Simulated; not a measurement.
# Cr4Ge4Mn4, a composed functional: a self-consistent calculation at fixed positions

Program: an electronic-structure code (development build), plane waves with its own PAW datasets. The cell is a known structure type with other elements put in, at an estimated volume. It was generated, and needn't be a real material.

## Input

Lengths are in Å, energies in eV and positions fractional. Keys for the starting density, mixing and convergence are left out.

```yaml
crystal:
  lattice:
    - [6.307007, 0.0, 0.0]
    - [0.0, 3.685212, 0.0]
    - [0.0, 0.0, 7.24292]
  atoms:
    - { symbol: Cr, position: [0.523, 0.25, 0.322] }
    - { symbol: Cr, position: [0.977, 0.75, 0.822] }
    - { symbol: Cr, position: [0.023, 0.25, 0.178] }
    - { symbol: Cr, position: [0.477, 0.75, 0.678] }
    - { symbol: Ge, position: [0.768, 0.25, 0.624] }
    - { symbol: Ge, position: [0.732, 0.75, 0.124] }
    - { symbol: Ge, position: [0.268, 0.25, 0.876] }
    - { symbol: Ge, position: [0.232, 0.75, 0.376] }
    - { symbol: Mn, position: [0.145, 0.25, 0.562] }
    - { symbol: Mn, position: [0.355, 0.75, 0.062] }
    - { symbol: Mn, position: [0.645, 0.25, 0.938] }
    - { symbol: Mn, position: [0.855, 0.75, 0.438] }
kpoints:
  mp_grid: { grid: [3, 5, 3], shift: [0.5, 0.0, 0.0] }
magnetization:
  spin_polarized: false
scf:
  occupations: { method: cold, width: 0.0367 }
  lower_state_search: "off"
hamiltonian:
  pseudopotentials: { kind: paw }
  xc:
    exchange: { pbe: { weight: 1.0, kappa: 0.648, mu: 0.1129 } }
    correlation: { pbe: { weight: 1.0, beta: 0.0881 } }
basis:
  ecutwfc: 420
```

## Result

- Free energy: -45718.8452 eV per cell, -3809.9038 eV per atom (its zero depends on the PAW datasets)
- Energy extrapolated to zero smearing: -45718.8438 eV per cell
- Valence electrons: 172
- k-points at the start of the run: 12
- Spin: not polarised

Electrons near each atom are the smooth valence density's integral over a sphere (radii in Å: Cr 1.40, Ge 1.40, Mn 1.40). The spheres may overlap, only waves up to 11 Å⁻¹ are summed, and the values aren't ionic charges.

| Atom | Electrons |
|---|---|
| Cr 1 | 13.20 |
| Cr 2 | 13.20 |
| Cr 3 | 13.20 |
| Cr 4 | 13.20 |
| Ge 5 | 13.50 |
| Ge 6 | 13.50 |
| Ge 7 | 13.50 |
| Ge 8 | 13.50 |
| Mn 9 | 14.83 |
| Mn 10 | 14.83 |
| Mn 11 | 14.83 |
| Mn 12 | 14.83 |

Long-wave Fourier components of the smooth valence density, as its integral over the cell times exp(-iG·r), in electrons:

| h k l | d, Å | Re | Im |
|---|---|---|---|
| 1 0 1 | 4.756 | -12.6 | 0.00 |
| 1 0 -1 | 4.756 | -12.6 | 0.00 |
| 0 0 2 | 3.622 | 7.66 | 0.00 |
| 0 1 1 | 3.284 | 9.63 | 0.00 |
| 0 1 -1 | 3.284 | -9.63 | 0.00 |
| 2 0 0 | 3.154 | -12.5 | 0.00 |
| 1 0 2 | 3.141 | 11.3 | 0.00 |
| 1 0 -2 | 3.141 | -11.3 | 0.00 |
| 1 1 1 | 2.913 | 0.69 | 0.00 |
| 1 1 -1 | 2.913 | 0.69 | 0.00 |
| 1 -1 1 | 2.913 | -0.69 | 0.00 |
| 1 -1 -1 | 2.913 | -0.69 | 0.00 |
| 2 0 1 | 2.891 | -0.33 | 0.00 |
| 2 0 -1 | 2.891 | 0.33 | 0.00 |

This state isn't known to be the ground state.
